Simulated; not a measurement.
# Sc4Au4, r2SCAN: a self-consistent calculation at fixed positions

Program: an electronic-structure code (development build), plane waves with its own PAW datasets. The cell is strained, with displaced atoms. It was generated, and needn't be a real material.

## Input

Lengths are in Å, energies in eV and positions fractional. Keys for the starting density, mixing and convergence are left out.

```yaml
crystal:
  lattice:
    - [3.572942, -0.087582, -3.439316]
    - [0.010466, 6.500283, 0.185629]
    - [3.294867, 0.098047, 3.161242]
  atoms:
    - { symbol: Sc, position: [0.003063, 0.246399, 0.487024] }
    - { symbol: Sc, position: [0.995562, 0.752992, 0.50279] }
    - { symbol: Sc, position: [0.504315, 0.258534, 0.988862] }
    - { symbol: Sc, position: [0.490763, 0.761115, 0.994119] }
    - { symbol: Au, position: [0.000364, 0.996685, 0.012893] }
    - { symbol: Au, position: [0.996469, 0.506903, 0.987156] }
    - { symbol: Au, position: [0.49886, 0.994279, 0.503538] }
    - { symbol: Au, position: [0.500415, 0.496106, 0.499967] }
kpoints:
  mp_grid: { grid: [4, 3, 4], shift: [0.0, 0.0, 0.5] }
magnetization:
  spin_polarized: false
scf:
  occupations: { method: cold, width: 0.1312 }
  lower_state_search: "off"
hamiltonian:
  pseudopotentials: { kind: paw }
  xc: r2scan
basis:
  ecutwfc: 500
```

## Result

- Free energy: -61222.5879 eV per cell, -7652.8235 eV per atom (its zero depends on the PAW datasets)
- Energy extrapolated to zero smearing: -61222.5893 eV per cell
- Valence electrons: 120
- k-points at the start of the run: 24
- Spin: not polarised

Electrons near each atom are the smooth valence density's integral over a sphere (radii in Å: Sc 1.40, Au 1.40). The spheres may overlap, only waves up to 11 Å⁻¹ are summed, and the values aren't ionic charges.

| Atom | Electrons |
|---|---|
| Sc 1 | 9.55 |
| Sc 2 | 9.60 |
| Sc 3 | 9.57 |
| Sc 4 | 9.59 |
| Au 5 | 18.06 |
| Au 6 | 18.04 |
| Au 7 | 18.06 |
| Au 8 | 18.04 |

Long-wave Fourier components of the smooth valence density, as its integral over the cell times exp(-iG·r), in electrons:

| h k l | d, Å | Re | Im |
|---|---|---|---|
| 0 1 0 | 6.492 | 0.55 | 1.29 |
| 1 0 0 | 4.953 | 0.01 | 0.05 |
| 0 0 1 | 4.559 | -0.09 | 0.70 |
| 1 -1 0 | 4.012 | -0.07 | -1.31 |
| 1 1 0 | 3.868 | 0.49 | 0.24 |
| 0 1 1 | 3.811 | -0.71 | -1.25 |
| 0 1 -1 | 3.656 | 0.35 | 2.62 |
| 1 0 1 | 3.425 | 24.2 | -1.47 |
| 1 0 -1 | 3.288 | 23.7 | 1.51 |
| 0 2 0 | 3.246 | 23.5 | 2.59 |
| 1 1 1 | 3.038 | -0.37 | -1.52 |
| 1 -1 1 | 3.021 | -0.32 | -3.30 |
| 1 -1 -1 | 3.003 | -2.03 | 1.16 |
| 1 1 -1 | 2.868 | 1.21 | 2.69 |

This state isn't known to be the ground state.
